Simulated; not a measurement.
# Ca4Ga4Sn4, BLYP: a self-consistent calculation at fixed positions

Program: an electronic-structure code (development build), plane waves with its own PAW datasets. The cell is a slab in vacuum. It was generated, and needn't be a real material.

## Input

Lengths are in Å, energies in eV and positions fractional. Keys for the starting density, mixing and convergence are left out.

```yaml
crystal:
  lattice:
    - [4.319323, 0.0, 0.0]
    - [-0.158022, 17.733543, 0.0]
    - [0.0, 0.0, 16.147327]
  atoms:
    - { symbol: Ca, position: [0.578225, 0.239462, 0.198986] }
    - { symbol: Ca, position: [0.60782, 0.744076, 0.198926] }
    - { symbol: Ga, position: [0.54491, 0.154709, 0.04726] }
    - { symbol: Ga, position: [0.127617, 0.644991, 0.129752] }
    - { symbol: Ga, position: [0.523103, 0.361337, 0.035122] }
    - { symbol: Ga, position: [0.036772, 0.853764, 0.118297] }
    - { symbol: Sn, position: [0.599511, 0.620167, 0.040162] }
    - { symbol: Sn, position: [0.114865, 0.122086, 0.12033] }
    - { symbol: Sn, position: [0.577128, 0.899776, 0.035564] }
    - { symbol: Sn, position: [0.073537, 0.38893, 0.109455] }
    - { symbol: Ca, position: [0.612777, 0.001984, 0.190249] }
    - { symbol: Ca, position: [0.599236, 0.49466, 0.19103] }
kpoints:
  mp_grid: { grid: [4, 1, 1], shift: [0.0, 0.5, 0.0] }
magnetization:
  spin_polarized: false
scf:
  occupations: { method: fermi_dirac }
  lower_state_search: "off"
hamiltonian:
  pseudopotentials: { kind: paw }
  xc: blyp
basis:
  ecutwfc: 420
```

## Result

- Free energy: -46621.7914 eV per cell, -3885.1493 eV per atom (its zero depends on the PAW datasets)
- Energy extrapolated to zero smearing: -46621.6001 eV per cell
- Valence electrons: 148
- k-points at the start of the run: 3
- Spin: not polarised

Electrons near each atom are the smooth valence density's integral over a sphere (radii in Å: Ca 1.40, Ga 1.40, Sn 1.40). The spheres may overlap, only waves up to 11 Å⁻¹ are summed, and the values aren't ionic charges.

| Atom | Electrons |
|---|---|
| Ca 1 | 8.38 |
| Ca 2 | 8.40 |
| Ga 3 | 12.08 |
| Ga 4 | 12.05 |
| Ga 5 | 12.00 |
| Ga 6 | 11.98 |
| Sn 7 | 12.25 |
| Sn 8 | 12.50 |
| Sn 9 | 12.23 |
| Sn 10 | 12.45 |
| Ca 11 | 8.38 |
| Ca 12 | 8.37 |

Long-wave Fourier components of the smooth valence density, as the integral over the cell of the density times exp(-iG·r), in electrons:

| h k l | d, Å | Re | Im |
|---|---|---|---|
| 0 1 0 | 17.733 | -0.36 | -1.33 |
| 0 0 1 | 16.147 | 104 | -85.3 |
| 0 1 1 | 11.939 | 0.22 | -2.31 |
| 0 1 -1 | 11.939 | -1.17 | -1.98 |
| 0 2 0 | 8.867 | -5.37 | -1.71 |
| 0 0 2 | 8.074 | 20.3 | -96.8 |
| 0 2 1 | 7.772 | -7.25 | 4.54 |
| 0 2 -1 | 7.772 | 0.77 | -2.68 |
| 0 1 2 | 7.348 | -0.68 | -4.13 |
| 0 1 -2 | 7.348 | -0.66 | -3.80 |
| 0 2 2 | 5.970 | -3.19 | 9.02 |
| 0 2 -2 | 5.970 | 3.30 | 2.09 |
| 0 3 0 | 5.911 | -0.17 | 0.42 |
| 0 3 1 | 5.551 | -4.06 | 4.94 |

This state isn't known to be the ground state.
